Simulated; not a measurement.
# Tl3Lu, RPBE: a self-consistent calculation at fixed positions

Program: an electronic-structure code (development build), plane waves with its own PAW datasets. The cell is a crystal's, with a point defect. It was generated, and needn't be a real material.

## Input

Lengths are in Å, energies in eV and positions fractional. Keys for the starting density, mixing and convergence are left out.

```yaml
crystal:
  lattice:
    - [4.741262, 0.000923, -0.000598]
    - [0.000923, 4.738923, 0.002593]
    - [-0.000598, 0.002593, 4.74041]
  atoms:
    - { symbol: Tl, position: [4.5e-05, 0.54041, 0.537268] }
    - { symbol: Lu, position: [0.468601, 0.914934, 0.48824] }
    - { symbol: Tl, position: [0.551646, 0.527459, 0.964078] }
    - { symbol: Tl, position: [0.978331, 0.004259, 0.026666] }
kpoints:
  mp_grid: { grid: [4, 4, 4], shift: [0.0, 0.0, 0.0] }
magnetization:
  spin_polarized: false
scf:
  occupations: { method: fermi_dirac }
  lower_state_search: "off"
hamiltonian:
  pseudopotentials: { kind: paw }
  xc: rpbe
basis:
  ecutwfc: 420
```

## Result

- Free energy: -49121.5043 eV per cell, -12280.3761 eV per atom (its zero depends on the PAW datasets)
- Energy extrapolated to zero smearing: -49121.4798 eV per cell
- Valence electrons: 64
- k-points at the start of the run: 36
- Spin: not polarised

Electrons near each atom are the smooth valence density's integral over a sphere (radii in Å: Tl 1.40, Lu 1.40). The spheres may overlap, only waves up to 11 Å⁻¹ are summed, and the values aren't ionic charges.

| Atom | Electrons |
|---|---|
| Tl 1 | 11.40 |
| Lu 2 | 22.82 |
| Tl 3 | 11.40 |
| Tl 4 | 11.34 |

Long-wave Fourier components of the smooth valence density, as its integral over the cell times exp(-iG·r), in electrons:

| h k l | d, Å | Re | Im |
|---|---|---|---|
| 1 0 0 | 4.741 | -10.3 | 0.34 |
| 0 0 1 | 4.740 | -11.1 | 1.28 |
| 0 1 0 | 4.739 | 8.57 | 14.6 |
| 0 1 1 | 3.353 | -8.15 | -16.0 |
| 1 0 -1 | 3.353 | 11.3 | 6.79 |
| 1 1 0 | 3.352 | -6.42 | -13.1 |
| 1 0 1 | 3.352 | 9.98 | 7.17 |
| 1 -1 0 | 3.351 | -9.29 | 4.22 |
| 0 1 -1 | 3.350 | -7.93 | -4.22 |
| 1 1 1 | 2.738 | 28.8 | 6.75 |
| 1 -1 -1 | 2.738 | 31.9 | -3.85 |
| 1 1 -1 | 2.736 | 29.5 | 7.36 |
| 1 -1 1 | 2.735 | 34.1 | -3.68 |
| 2 0 0 | 2.371 | 27.4 | 3.87 |

This state isn't known to be the ground state.
